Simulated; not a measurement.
# S2Au4BaMg4Ge3, PBE: a self-consistent calculation at fixed positions

Program: an electronic-structure code (development build), plane waves with its own PAW datasets. The cell is a stack of two films. It was generated, and needn't be a real material.

## Input

Lengths are in Å, energies in eV and positions fractional. Keys for the starting density, mixing and convergence are left out.

```yaml
crystal:
  lattice:
    - [4.917778, 0.021307, 0.003052]
    - [-0.021307, -4.866473, 0.095979]
    - [0.008812, -0.27709, 14.495049]
  atoms:
    - { symbol: S, position: [0.186281, 0.437779, 0.253237] }
    - { symbol: S, position: [0.698589, 0.937988, 0.05039] }
    - { symbol: Au, position: [0.477258, 0.644324, 0.338303] }
    - { symbol: Au, position: [0.519199, 0.155354, 0.144251] }
    - { symbol: Au, position: [0.991402, 0.679476, 0.152743] }
    - { symbol: Au, position: [0.97017, 0.120491, 0.344034] }
    - { symbol: Ba, position: [0.257408, 0.663887, 0.854591] }
    - { symbol: Mg, position: [0.766006, 0.659507, 0.47223] }
    - { symbol: Mg, position: [0.305657, 0.179342, 0.471458] }
    - { symbol: Mg, position: [0.782906, 0.671827, 0.666747] }
    - { symbol: Mg, position: [0.234417, 0.187627, 0.684833] }
    - { symbol: Ge, position: [0.291944, 0.66496, 0.557574] }
    - { symbol: Ge, position: [0.738771, 0.249178, 0.931233] }
    - { symbol: Ge, position: [0.75431, 0.152571, 0.765339] }
kpoints:
  mp_grid: { grid: [4, 4, 2], shift: [0.5, 0.5, 0.5] }
magnetization:
  spin_polarized: false
scf:
  occupations: { method: methfessel_paxton, width: 0.037 }
  lower_state_search: "off"
hamiltonian:
  pseudopotentials: { kind: paw }
  xc: pbe
basis:
  ecutwfc: 420
```

## Result

- Free energy: -80930.1511 eV per cell, -5780.7251 eV per atom (its zero depends on the PAW datasets)
- Energy extrapolated to zero smearing: -80930.1512 eV per cell
- Valence electrons: 180
- k-points at the start of the run: 16
- Spin: not polarised

Electrons near each atom are the smooth valence density's integral over a sphere (radii in Å: S 1.32, Au 1.40, Ba 1.40, Mg 1.40, Ge 1.40). The spheres may overlap, only waves up to 11 Å⁻¹ are summed, and the values aren't ionic charges.

| Atom | Electrons |
|---|---|
| S 1 | 6.09 |
| S 2 | 6.06 |
| Au 3 | 18.02 |
| Au 4 | 18.13 |
| Au 5 | 18.06 |
| Au 6 | 17.89 |
| Ba 7 | 7.36 |
| Mg 8 | 9.10 |
| Mg 9 | 8.96 |
| Mg 10 | 8.87 |
| Mg 11 | 8.92 |
| Ge 12 | 12.93 |
| Ge 13 | 12.95 |
| Ge 14 | 13.00 |

Long-wave Fourier components of the smooth valence density, as its integral over the cell times exp(-iG·r), in electrons:

| h k l | d, Å | Re | Im |
|---|---|---|---|
| 0 0 1 | 14.487 | -13.9 | -22.9 |
| 0 0 2 | 7.243 | -15.7 | -1.21 |
| 1 0 0 | 4.918 | -3.13 | 9.96 |
| 0 1 0 | 4.864 | -0.32 | -4.12 |
| 0 0 3 | 4.829 | -5.23 | -12.8 |
| 0 1 1 | 4.666 | 19.3 | -15.0 |
| 1 0 1 | 4.659 | -6.78 | 22.4 |
| 1 0 -1 | 4.654 | 7.68 | 22.7 |
| 0 1 -1 | 4.558 | 0.71 | -18.8 |
| 0 1 2 | 4.112 | 9.34 | 9.37 |
| 1 0 2 | 4.071 | -17.1 | -3.12 |
| 1 0 -2 | 4.066 | -1.16 | -3.06 |
| 0 1 -2 | 3.967 | -18.4 | 7.83 |
| 0 0 4 | 3.622 | -22.9 | 9.12 |

This state isn't known to be the ground state.
